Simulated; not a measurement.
# ScRh3, r2SCAN +U: a self-consistent calculation at fixed positions

Program: an electronic-structure code (development build), plane waves with its own PAW datasets. The cell is a known structure type with other elements put in, then strained and with its atoms displaced. It was generated, and needn't be a real material.

## Input

Lengths are in Å, energies in eV and positions fractional. Keys for the starting density, mixing and convergence are left out.

```yaml
crystal:
  lattice:
    - [3.796779, 0.015437, -0.138578]
    - [0.015437, 3.919452, 0.076777]
    - [-0.138578, 0.076777, 3.748682]
  atoms:
    - { symbol: Sc, position: [0.020562, 0.990376, 0.036458] }
    - { symbol: Rh, position: [0.990137, 0.48774, 0.50914] }
    - { symbol: Rh, position: [0.502968, 0.017454, 0.507287] }
    - { symbol: Rh, position: [0.511837, 0.49912, 0.992234] }
kpoints:
  mp_grid: { grid: [5, 5, 5], shift: [0.0, 0.0, 0.0] }
magnetization:
  spin_polarized: false
scf:
  occupations: { method: fermi_dirac, width: 0.0447 }
  lower_state_search: "off"
hamiltonian:
  pseudopotentials: { kind: paw }
  xc: r2scan
  hubbard:
    projectors: all-electron-ortho-atomic
    sites: [{ species: Rh, l: d, u: 3.3, j: 0.91 }]
basis:
  ecutwfc: 500
```

## Result

- Free energy: -21383.7707 eV per cell, -5345.9427 eV per atom (its zero depends on the PAW datasets)
- Energy extrapolated to zero smearing: -21383.7624 eV per cell
- Valence electrons: 62
- k-points at the start of the run: 63
- Spin: not polarised

Electrons near each atom are the smooth valence density's integral over a sphere (radii in Å: Sc 1.40, Rh 1.40). The spheres may overlap, only waves up to 11 Å⁻¹ are summed, and the values aren't ionic charges.

| Atom | Electrons |
|---|---|
| Sc 1 | 10.01 |
| Rh 2 | 16.62 |
| Rh 3 | 16.63 |
| Rh 4 | 16.62 |

Eigenvalues of the Hubbard occupation matrices (for one spin):

- Rh 2 4d: 0.77 0.78 0.83 0.91 0.93
- Rh 3 4d: 0.77 0.79 0.83 0.91 0.93
- Rh 4 4d: 0.77 0.77 0.83 0.92 0.92

Long-wave Fourier components of the smooth valence density, as the integral over the cell of the density times exp(-iG·r), in electrons:

| h k l | d, Å | Re | Im |
|---|---|---|---|
| 0 1 0 | 3.917 | -5.24 | -2.00 |
| 1 0 0 | 3.789 | -5.17 | 0.97 |
| 0 0 1 | 3.739 | -5.27 | 0.19 |
| 1 0 -1 | 2.765 | -4.02 | 0.90 |
| 0 1 1 | 2.761 | -4.10 | 0.21 |
| 1 1 0 | 2.737 | -3.98 | -1.20 |
| 1 -1 0 | 2.709 | -4.16 | -2.62 |
| 0 1 -1 | 2.651 | -4.28 | 3.94 |
| 1 0 1 | 2.568 | -4.22 | -2.31 |
| 1 -1 -1 | 2.283 | 28.8 | 0.60 |
| 1 1 -1 | 2.235 | 27.9 | 0.71 |
| 1 1 1 | 2.183 | 26.9 | -2.17 |
| 1 -1 1 | 2.114 | 25.7 | -2.18 |
| 0 2 0 | 1.958 | 23.1 | 0.11 |

This state isn't known to be the ground state.
